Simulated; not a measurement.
# SbS4Cu3, LDA +U: a self-consistent calculation at fixed positions

Program: an electronic-structure code (development build), plane waves with its own PAW datasets. The cell matches entry 1538022 of the Crystallography Open Database, at 1.042 times its volume per atom.

## Input

Lengths are in Å, energies in eV and positions fractional. Keys for the starting density, mixing and convergence are left out.

```yaml
crystal:
  lattice:
    - [-2.72708189, 2.72708189, 5.45416379]
    - [2.72708189, -2.72708189, 5.45416379]
    - [2.72708189, 2.72708189, -5.45416379]
  atoms:
    - { symbol: Sb, position: [0.0, 0.0, 0.0] }
    - { symbol: S, position: [0.375, 0.375, 0.5] }
    - { symbol: S, position: [0.625, 0.125, 0.0] }
    - { symbol: S, position: [0.875, 0.875, 0.5] }
    - { symbol: S, position: [0.125, 0.625, 0.0] }
    - { symbol: Cu, position: [0.75, 0.25, 0.5] }
    - { symbol: Cu, position: [0.25, 0.75, 0.5] }
    - { symbol: Cu, position: [0.5, 0.5, 0.0] }
kpoints:
  mp_grid: { grid: [4, 4, 5], shift: [0.5, 0.5, 0.0] }
magnetization:
  spin_polarized: false
scf:
  occupations: { method: fermi_dirac, width: 0.0905 }
  lower_state_search: "off"
hamiltonian:
  pseudopotentials: { kind: paw }
  xc: lda
  hubbard:
    projectors: all-electron-ortho-atomic
    sites: [{ species: Cu, l: d, u: 3.57, j: 0.86 }]
basis:
  ecutwfc: 420
```

## Result

- Free energy: -29481.7308 eV per cell, -3685.2164 eV per atom (its zero depends on the PAW datasets)
- Energy extrapolated to zero smearing: -29481.7282 eV per cell
- Valence electrons: 96
- k-points at the start of the run: 26
- Spin: not polarised

Electrons near each atom are the smooth valence density's integral over a sphere (radii in Å: Sb 1.40, S 1.32, Cu 1.40). The spheres may overlap, only waves up to 11 Å⁻¹ are summed, and the values aren't ionic charges.

| Atom | Electrons |
|---|---|
| Sb 1 | 13.38 |
| S 2 | 5.39 |
| S 3 | 5.39 |
| S 4 | 5.39 |
| S 5 | 5.39 |
| Cu 6 | 18.68 |
| Cu 7 | 18.68 |
| Cu 8 | 18.64 |

Eigenvalues of the Hubbard occupation matrices (for one spin):

- Cu 6 3d: 0.98 0.98 0.98 0.99 0.99
- Cu 7 3d: 0.98 0.98 0.98 0.99 0.99
- Cu 8 3d: 0.98 0.98 0.98 0.98 0.99

Long-wave Fourier components of the smooth valence density, as its integral over the cell times exp(-iG·r), in electrons:

| h k l | d, Å | Re | Im |
|---|---|---|---|
| 1 1 -1 | 5.454 | -5.08 | 0.00 |
| 0 1 0 | 4.878 | -5.27 | 0.00 |
| 0 1 -1 | 4.878 | -5.27 | 0.00 |
| 1 0 0 | 4.878 | -5.27 | 0.00 |
| 1 0 -1 | 4.878 | -5.27 | 0.00 |
| 0 0 1 | 3.857 | -5.71 | 0.00 |
| 1 -1 0 | 3.857 | -5.71 | 0.00 |
| 0 2 -1 | 3.149 | 53.8 | -11.2 |
| 1 1 0 | 3.149 | 53.8 | 11.2 |
| 1 1 -2 | 3.149 | 53.8 | 11.2 |
| 2 0 -1 | 3.149 | 53.8 | -11.2 |
| 1 2 -2 | 3.025 | -5.93 | 0.00 |
| 1 2 -1 | 3.025 | -5.93 | 0.00 |
| 2 1 -2 | 3.025 | -5.93 | 0.00 |

This state isn't known to be the ground state.
